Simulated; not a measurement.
# MoIr, a composed functional: a self-consistent calculation at fixed positions

Program: an electronic-structure code (development build), plane waves with its own PAW datasets. The cell is a known structure type with other elements put in, at an estimated volume. It was generated, and needn't be a real material.

## Input

Lengths are in Å, energies in eV and positions fractional. Keys for the starting density, mixing and convergence are left out.

```yaml
crystal:
  lattice:
    - [2.98745323, 0.0, 0.0]
    - [0.0, 2.98745323, 0.0]
    - [0.0, 0.0, 3.33368182]
  atoms:
    - { symbol: Mo, position: [0.5, 0.5, 0.5] }
    - { symbol: Ir, position: [0.0, 0.0, 0.0] }
kpoints:
  mp_grid: { grid: [6, 6, 5], shift: [0.5, 0.5, 0.5] }
magnetization:
  spin_polarized: false
scf:
  occupations: { method: fermi_dirac }
  lower_state_search: "off"
hamiltonian:
  pseudopotentials: { kind: paw }
  xc:
    exchange: { pbe: { weight: 1.0, kappa: 1.153, mu: 0.1598 } }
    correlation: { pbe: { weight: 1.0, beta: 0.0678 } }
basis:
  ecutwfc: 420
```

## Result

- Free energy: -16763.2134 eV per cell, -8381.6067 eV per atom (its zero depends on the PAW datasets)
- Energy extrapolated to zero smearing: -16763.1735 eV per cell
- Valence electrons: 31
- k-points at the start of the run: 18
- Spin: not polarised

Electrons near each atom are the smooth valence density's integral over a sphere (radii in Å: Mo 1.40, Ir 1.40). The spheres may overlap, only waves up to 11 Å⁻¹ are summed, and the values aren't ionic charges.

| Atom | Electrons |
|---|---|
| Mo 1 | 12.87 |
| Ir 2 | 16.21 |

Long-wave Fourier components of the smooth valence density, as its integral over the cell times exp(-iG·r), in electrons:

| h k l | d, Å | Re | Im |
|---|---|---|---|
| 0 0 1 | 3.334 | 2.34 | 0.00 |
| 0 1 0 | 2.987 | 2.26 | 0.00 |
| 1 0 0 | 2.987 | 2.26 | 0.00 |
| 0 1 1 | 2.225 | 11.9 | 0.00 |
| 0 1 -1 | 2.225 | 11.9 | 0.00 |
| 1 0 1 | 2.225 | 11.9 | 0.00 |
| 1 0 -1 | 2.225 | 11.9 | 0.00 |
| 1 1 0 | 2.112 | 11.0 | 0.00 |
| 1 -1 0 | 2.112 | 11.0 | 0.00 |
| 1 1 1 | 1.784 | 1.03 | 0.00 |
| 1 1 -1 | 1.784 | 1.03 | 0.00 |
| 1 -1 1 | 1.784 | 1.03 | 0.00 |
| 1 -1 -1 | 1.784 | 1.03 | 0.00 |
| 0 0 2 | 1.667 | 6.71 | 0.00 |

This state isn't known to be the ground state.
